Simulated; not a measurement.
# C6Te2O2K2, BLYP: a self-consistent calculation at fixed positions

Program: an electronic-structure code (development build), plane waves with its own PAW datasets. The cell is a known structure type with other elements put in, then strained and with its atoms displaced. It was generated, and needn't be a real material.

## Input

Lengths are in Å, energies in eV and positions fractional. Keys for the starting density, mixing and convergence are left out.

```yaml
crystal:
  lattice:
    - [4.732494, 0.003901, -0.057124]
    - [0.00533, 6.583138, 0.01967]
    - [-2.153929, 0.020043, 7.046251]
  atoms:
    - { symbol: C, position: [0.419148, 0.001944, 0.336689] }
    - { symbol: C, position: [0.593994, 0.543745, 0.672623] }
    - { symbol: Te, position: [0.07868, 0.123963, 0.163252] }
    - { symbol: Te, position: [0.981969, 0.597985, 0.82115] }
    - { symbol: C, position: [0.070205, 0.83219, 0.210778] }
    - { symbol: C, position: [0.901063, 0.318208, 0.784603] }
    - { symbol: O, position: [0.939517, 0.152346, 0.406866] }
    - { symbol: O, position: [0.046768, 0.643461, 0.58914] }
    - { symbol: K, position: [0.631949, 0.565917, 0.305853] }
    - { symbol: K, position: [0.319442, 0.100893, 0.709051] }
    - { symbol: C, position: [0.655996, 0.172224, 0.064969] }
    - { symbol: C, position: [0.333371, 0.700184, 0.950927] }
kpoints:
  mp_grid: { grid: [4, 3, 3], shift: [0.5, 0.0, 0.0] }
magnetization:
  spin_polarized: false
scf:
  occupations: { method: fermi_dirac, width: 0.0245 }
  lower_state_search: "off"
hamiltonian:
  pseudopotentials: { kind: paw }
  xc: blyp
basis:
  ecutwfc: 420
```

## Result

- Free energy: -19696.7219 eV per cell, -1641.3935 eV per atom (its zero depends on the PAW datasets)
- Energy extrapolated to zero smearing: -19696.7133 eV per cell
- Valence electrons: 86
- k-points at the start of the run: 18
- Spin: not polarised

Electrons near each atom are the smooth valence density's integral over a sphere (radii in Å: C 1.06, Te 1.40, O 0.95, K 1.40). The spheres may overlap, only waves up to 11 Å⁻¹ are summed, and the values aren't ionic charges.

| Atom | Electrons |
|---|---|
| C 1 | 3.47 |
| C 2 | 3.51 |
| Te 3 | 14.88 |
| Te 4 | 15.54 |
| C 5 | 3.47 |
| C 6 | 3.59 |
| O 7 | 5.47 |
| O 8 | 5.65 |
| K 9 | 7.90 |
| K 10 | 7.92 |
| C 11 | 3.42 |
| C 12 | 3.67 |

Long-wave Fourier components of the smooth valence density, as its integral over the cell times exp(-iG·r), in electrons:

| h k l | d, Å | Re | Im |
|---|---|---|---|
| 0 0 1 | 7.020 | 3.81 | 0.56 |
| 0 1 0 | 6.583 | -1.59 | -2.30 |
| 0 1 1 | 4.817 | -7.68 | -19.4 |
| 0 1 -1 | 4.787 | 10.7 | 16.9 |
| 1 0 0 | 4.509 | 22.0 | -4.45 |
| 1 0 -1 | 4.460 | 2.73 | -6.25 |
| 1 1 0 | 3.726 | -0.96 | -14.5 |
| 1 -1 0 | 3.714 | -0.67 | -12.2 |
| 1 -1 -1 | 3.693 | -14.0 | 22.3 |
| 1 1 -1 | 3.691 | 15.0 | 20.0 |
| 0 0 2 | 3.510 | -19.9 | -0.53 |
| 1 0 1 | 3.358 | 5.75 | 0.06 |
| 1 0 -2 | 3.298 | 3.62 | 3.27 |
| 0 2 0 | 3.292 | 4.02 | -38.5 |

This state isn't known to be the ground state.
